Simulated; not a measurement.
# La3Yb2S, r2SCAN: a self-consistent calculation at fixed positions

Program: an electronic-structure code (development build), plane waves with its own PAW datasets. The system is an isolated atom, molecule or cluster in a periodic box.

## Input

Lengths are in Å, energies in eV and positions fractional. Keys for the starting density, mixing and convergence are left out.

```yaml
crystal:
  lattice:
    - [16.447242, 0.0, 0.0]
    - [0.0, 16.447242, 0.0]
    - [0.0, 0.0, 16.447242]
  atoms:
    - { symbol: La, position: [0.384538991, 0.416745092, 0.394232172] }
    - { symbol: Yb, position: [0.384538991, 0.605193048, 0.534210769] }
    - { symbol: S, position: [0.5, 0.5, 0.5] }
    - { symbol: La, position: [0.615461009, 0.416745092, 0.394232172] }
    - { symbol: La, position: [0.5, 0.42193412, 0.674189367] }
    - { symbol: Yb, position: [0.615461009, 0.605193048, 0.534210769] }
kpoints:
  mp_grid: { grid: [1, 1, 1], shift: [0.0, 0.0, 0.0] }
magnetization:
  spin_polarized: false
scf:
  occupations: { method: fermi_dirac }
  lower_state_search: standard
hamiltonian:
  pseudopotentials: { kind: paw }
  xc: r2scan
basis:
  ecutwfc: 500
```

## Result

- Free energy: -47303.3965 eV per cell, -7883.8994 eV per atom (its zero depends on the PAW datasets)
- Energy extrapolated to zero smearing: -47303.0339 eV per cell
- Valence electrons: 87
- k-points at the start of the run: 1
- Spin: not polarised

Electrons near each atom are the smooth valence density's integral over a sphere (radii in Å: La 1.40, Yb 1.40, S 1.32). The spheres may overlap, only waves up to 11 Å⁻¹ are summed, and the values aren't ionic charges.

| Atom | Electrons |
|---|---|
| La 1 | 8.14 |
| Yb 2 | 21.98 |
| S 3 | 5.45 |
| La 4 | 8.14 |
| La 5 | 8.06 |
| Yb 6 | 21.98 |

Long-wave Fourier components of the smooth valence density, as its integral over the cell times exp(-iG·r), in electrons:

| h k l | d, Å | Re | Im |
|---|---|---|---|
| 0 0 1 | 16.447 | -73.5 | 6.63 |
| 0 1 0 | 16.447 | -70.6 | 13.7 |
| 1 0 0 | 16.447 | -67.5 | 0.00 |
| 0 1 1 | 11.630 | 51.5 | -22.7 |
| 0 1 -1 | 11.630 | 67.3 | -12.6 |
| 1 0 1 | 11.630 | 56.2 | -7.00 |
| 1 0 -1 | 11.630 | 56.2 | 7.00 |
| 1 1 0 | 11.630 | 55.0 | -9.06 |
| 1 -1 0 | 11.630 | 55.0 | 9.06 |
| 1 1 1 | 9.496 | -40.7 | 18.1 |
| 1 1 -1 | 9.496 | -50.7 | 7.07 |
| 1 -1 1 | 9.496 | -50.7 | -7.07 |
| 1 -1 -1 | 9.496 | -40.7 | -18.1 |
| 0 0 2 | 8.224 | 45.6 | -8.44 |

This state isn't known to be the ground state.
